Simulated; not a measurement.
# Cl4Br, r2SCAN: a self-consistent calculation at fixed positions

Program: an electronic-structure code (development build), plane waves with its own PAW datasets. The cell is a known structure type with other elements put in, at an estimated volume. It was generated, and needn't be a real material.

## Input

Lengths are in Å, energies in eV and positions fractional. Keys for the starting density, mixing and convergence are left out.

```yaml
crystal:
  lattice:
    - [4.164249, 4.372751, 0.0]
    - [4.164249, -4.372751, 0.0]
    - [0.0, 0.0, -3.739369]
  atoms:
    - { symbol: Cl, position: [0.1894, 0.8106, 0.5] }
    - { symbol: Cl, position: [0.8106, 0.1894, 0.5] }
    - { symbol: Br, position: [0.0, 0.0, 0.0] }
    - { symbol: Cl, position: [0.2852, 0.2852, 0.0] }
    - { symbol: Cl, position: [0.7148, 0.7148, 0.0] }
kpoints:
  mp_grid: { grid: [3, 3, 5], shift: [0.0, 0.0, 0.0] }
magnetization:
  spin_polarized: false
scf:
  occupations: { method: tetrahedron }
  lower_state_search: "off"
hamiltonian:
  pseudopotentials: { kind: paw }
  xc: r2scan
basis:
  ecutwfc: 500
```

## Result

- Free energy: -7125.0943 eV per cell, -1425.0189 eV per atom (its zero depends on the PAW datasets)
- Valence electrons: 35
- k-points at the start of the run: 12
- Spin: not polarised

Electrons near each atom are the smooth valence density's integral over a sphere (radii in Å: Cl 1.28, Br 1.40). The spheres may overlap, only waves up to 11 Å⁻¹ are summed, and the values aren't ionic charges.

| Atom | Electrons |
|---|---|
| Cl 1 | 6.08 |
| Cl 2 | 6.08 |
| Br 3 | 5.96 |
| Cl 4 | 6.10 |
| Cl 5 | 6.10 |

Long-wave Fourier components of the smooth valence density, as its integral over the cell times exp(-iG·r), in electrons:

| h k l | d, Å | Re | Im |
|---|---|---|---|
| 1 0 0 | 6.031 | 7.04 | 0.00 |
| 0 1 0 | 6.031 | 7.04 | 0.00 |
| 1 -1 0 | 4.373 | 7.04 | 0.00 |
| 1 1 0 | 4.164 | 4.55 | 0.00 |
| 0 0 1 | 3.739 | 3.49 | 0.00 |
| 0 1 1 | 3.178 | -1.50 | 0.00 |
| 0 1 -1 | 3.178 | -1.50 | 0.00 |
| 1 0 1 | 3.178 | -1.50 | 0.00 |
| 1 0 -1 | 3.178 | -1.50 | 0.00 |
| 2 0 0 | 3.016 | -8.64 | 0.00 |
| 0 2 0 | 3.016 | -8.64 | 0.00 |
| 1 -1 1 | 2.842 | 13.2 | 0.00 |
| 1 -1 -1 | 2.842 | 13.2 | 0.00 |
| 1 1 1 | 2.782 | -9.49 | 0.00 |

This state isn't known to be the ground state.
